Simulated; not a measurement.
# Nb2N2, PBE +U: a self-consistent calculation at fixed positions

Program: an electronic-structure code (development build), plane waves with its own PAW datasets. The cell is a known structure type with other elements put in, at an estimated volume. It was generated, and needn't be a real material.

## Input

Lengths are in Å, energies in eV and positions fractional. Keys for the starting density, mixing and convergence are left out.

```yaml
crystal:
  lattice:
    - [2.16948039, 2.16948039, 0.0]
    - [-2.16948039, 2.16948039, 0.0]
    - [0.0, 0.0, 4.33896078]
  atoms:
    - { symbol: Nb, position: [0.0, 0.0, 0.0], spin: 1.0 }
    - { symbol: Nb, position: [0.5, 0.5, 0.5], spin: 1.0 }
    - { symbol: "N", position: [0.0, 0.0, 0.5] }
    - { symbol: "N", position: [0.5, 0.5, 0.0] }
kpoints:
  mp_grid: { grid: [6, 6, 4], shift: [0.5, 0.5, 0.5] }
magnetization:
  spin_polarized: true
scf:
  occupations: { method: fermi_dirac }
hamiltonian:
  pseudopotentials: { kind: paw }
  xc: pbe
  hubbard:
    sites: [{ species: Nb, l: d, u_eff: 2.05 }]
    projectors: all-electron-ortho-atomic
basis:
  ecutwfc: 420
```

## Result

- Free energy: -9871.4878 eV per cell, -2467.8720 eV per atom (its zero depends on the PAW datasets)
- Energy extrapolated to zero smearing: -9871.4472 eV per cell
- Valence electrons: 36
- k-points at the start of the run: 12
- Spin: collinear, with every site's spin moment under 0.01 μB

Electrons near each atom are the smooth valence density's integral over a sphere (radii in Å: Nb 1.40, N 1.02). The spheres may overlap, only waves up to 11 Å⁻¹ are summed, and the values aren't ionic charges.

| Atom | Electrons |
|---|---|
| Nb 1 | 11.89 |
| Nb 2 | 11.89 |
| N 3 | 5.17 |
| N 4 | 5.17 |

Long-wave Fourier components of the smooth valence density, as its integral over the cell times exp(-iG·r), in electrons:

| h k l | d, Å | Re | Im |
|---|---|---|---|
| 0 1 1 | 2.505 | 5.04 | 0.00 |
| 0 1 -1 | 2.505 | 5.04 | 0.00 |
| 1 0 1 | 2.505 | 5.04 | 0.00 |
| 1 0 -1 | 2.505 | 5.04 | 0.00 |
| 0 0 2 | 2.170 | 13.4 | 0.00 |
| 1 1 0 | 2.170 | 13.4 | 0.00 |
| 1 -1 0 | 2.170 | 13.4 | 0.00 |
| 0 2 0 | 1.534 | 6.12 | 0.00 |
| 1 1 2 | 1.534 | 6.12 | 0.00 |
| 1 1 -2 | 1.534 | 6.12 | 0.00 |
| 1 -1 2 | 1.534 | 6.12 | 0.00 |
| 1 -1 -2 | 1.534 | 6.12 | 0.00 |
| 2 0 0 | 1.534 | 6.12 | 0.00 |
| 0 1 3 | 1.308 | 0.76 | 0.00 |

This state isn't known to be the ground state.
